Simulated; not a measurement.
# Ba2Ti2O6, r2SCAN +U: a self-consistent calculation at fixed positions

Program: an electronic-structure code (development build), plane waves with its own PAW datasets. The cell matches entry 9014743 of the Crystallography Open Database, at 0.987 times its volume per atom.

## Input

Lengths are in Å, energies in eV and positions fractional. Keys for the starting density, mixing and convergence are left out.

```yaml
crystal:
  lattice:
    - [7.97092048, 0.0, 0.0]
    - [0.01119903, 3.98544033, 0.0]
    - [0.01119903, 0.01116916, 3.98543038]
  atoms:
    - { symbol: Ba, position: [0.0, 0.0, 0.0] }
    - { symbol: Ba, position: [0.5, 0.0, 0.0] }
    - { symbol: Ti, position: [0.2436, 0.4872, 0.4872] }
    - { symbol: Ti, position: [0.7436, 0.4872, 0.4872] }
    - { symbol: O, position: [0.25545, 0.5109, 0.0193] }
    - { symbol: O, position: [0.75545, 0.5109, 0.0193] }
    - { symbol: O, position: [0.00965, 0.5109, 0.5109] }
    - { symbol: O, position: [0.50965, 0.5109, 0.5109] }
    - { symbol: O, position: [0.25545, 0.0193, 0.5109] }
    - { symbol: O, position: [0.75545, 0.0193, 0.5109] }
kpoints:
  mp_grid: { grid: [3, 5, 5], shift: [0.0, 0.5, 0.5] }
magnetization:
  spin_polarized: true
scf:
  occupations: { method: gaussian, width: 0.1129 }
hamiltonian:
  pseudopotentials: { kind: paw }
  xc: r2scan
  hubbard: { projectors: atomic, sites: [{ species: Ti, l: d, u_eff: 5.09 }] }
basis:
  ecutwfc: 500
```

## Result

- Free energy: -20356.1667 eV per cell, -2035.6167 eV per atom (its zero depends on the PAW datasets)
- Energy extrapolated to zero smearing: -20356.1667 eV per cell
- Valence electrons: 80
- k-points at the start of the run: 24
- Spin: collinear, with every site's spin moment under 0.01 μB

Electrons near each atom are the smooth valence density's integral over a sphere (radii in Å: Ba 1.40, Ti 1.40, O 0.95). The spheres may overlap, only waves up to 11 Å⁻¹ are summed, and the values aren't ionic charges.

| Atom | Electrons |
|---|---|
| Ba 1 | 7.45 |
| Ba 2 | 7.45 |
| Ti 3 | 11.88 |
| Ti 4 | 11.88 |
| O 5 | 5.78 |
| O 6 | 5.78 |
| O 7 | 5.78 |
| O 8 | 5.78 |
| O 9 | 5.78 |
| O 10 | 5.78 |

Long-wave Fourier components of the smooth valence density, as its integral over the cell times exp(-iG·r), in electrons:

| h k l | d, Å | Re | Im |
|---|---|---|---|
| 2 0 0 | 3.985 | -16.9 | -1.25 |
| 0 0 1 | 3.985 | -16.9 | -1.25 |
| 0 1 0 | 3.985 | -16.9 | -1.25 |
| 0 1 1 | 2.822 | 10.9 | 4.37 |
| 2 0 1 | 2.822 | 10.9 | 4.37 |
| 2 1 0 | 2.822 | 10.9 | 4.37 |
| 2 0 -1 | 2.814 | 10.8 | 0.00 |
| 2 -1 0 | 2.814 | 10.8 | 0.00 |
| 0 1 -1 | 2.814 | 10.8 | 0.00 |
| 2 1 1 | 2.308 | 13.9 | -8.43 |
| 2 -1 -1 | 2.299 | 14.2 | 2.82 |
| 2 1 -1 | 2.299 | 14.2 | -2.82 |
| 2 -1 1 | 2.299 | 14.2 | -2.82 |
| 4 0 0 | 1.993 | 29.2 | -1.67 |

This state isn't known to be the ground state.
